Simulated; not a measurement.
# EuMnGa3, a composed functional: a self-consistent calculation at fixed positions

Program: an electronic-structure code (development build), plane waves with its own PAW datasets. The cell is a known structure type with other elements put in, at an estimated volume. It was generated, and needn't be a real material.

## Input

Lengths are in Å, energies in eV and positions fractional. Keys for the starting density, mixing and convergence are left out.

```yaml
crystal:
  lattice:
    - [0.0, 4.325745, 0.0]
    - [4.325745, 0.0, 0.0]
    - [2.162873, 2.162873, -5.42879]
  atoms:
    - { symbol: Eu, position: [0.1352, 0.1352, 0.7296] }
    - { symbol: Mn, position: [0.52181, 0.52181, 0.95638] }
    - { symbol: Ga, position: [0.884, 0.384, 0.232] }
    - { symbol: Ga, position: [0.384, 0.884, 0.232] }
    - { symbol: Ga, position: [0.75099, 0.75099, 0.49802] }
kpoints:
  mp_grid: { grid: [5, 5, 4], shift: [0.0, 0.0, 0.5] }
magnetization:
  spin_polarized: false
scf:
  occupations: { method: fermi_dirac }
  lower_state_search: standard
hamiltonian:
  pseudopotentials: { kind: paw }
  xc: { exchange: r2scan, correlation: pbe }
basis:
  ecutwfc: 500
```

## Result

- Free energy: -24044.1362 eV per cell, -4808.8272 eV per atom (its zero depends on the PAW datasets)
- Energy extrapolated to zero smearing: -24044.0452 eV per cell
- Valence electrons: 71
- k-points at the start of the run: 30
- Spin: not polarised

Electrons near each atom are the smooth valence density's integral over a sphere (radii in Å: Eu 1.40, Mn 1.40, Ga 1.40). The spheres may overlap, only waves up to 11 Å⁻¹ are summed, and the values aren't ionic charges.

| Atom | Electrons |
|---|---|
| Eu 1 | 14.59 |
| Mn 2 | 14.35 |
| Ga 3 | 12.08 |
| Ga 4 | 12.08 |
| Ga 5 | 12.26 |

Long-wave Fourier components of the smooth valence density, as its integral over the cell times exp(-iG·r), in electrons:

| h k l | d, Å | Re | Im |
|---|---|---|---|
| 0 0 1 | 5.429 | 2.18 | -5.54 |
| 0 1 1 | 4.019 | -4.13 | -3.21 |
| 1 0 1 | 4.019 | -4.13 | -3.21 |
| 0 1 0 | 4.019 | -4.12 | 3.22 |
| 1 0 0 | 4.019 | -4.12 | 3.22 |
| 1 1 1 | 3.059 | 11.0 | 0.00 |
| 1 -1 0 | 3.059 | 11.0 | 0.00 |
| 0 1 2 | 2.776 | -16.5 | 9.74 |
| 0 1 -1 | 2.776 | -16.5 | -9.73 |
| 1 0 2 | 2.776 | -16.5 | 9.74 |
| 1 0 -1 | 2.776 | -16.5 | -9.73 |
| 0 0 2 | 2.714 | -8.26 | -0.81 |
| 1 1 0 | 2.665 | -2.32 | -27.8 |
| 1 1 2 | 2.665 | -2.32 | 27.8 |

This state isn't known to be the ground state.
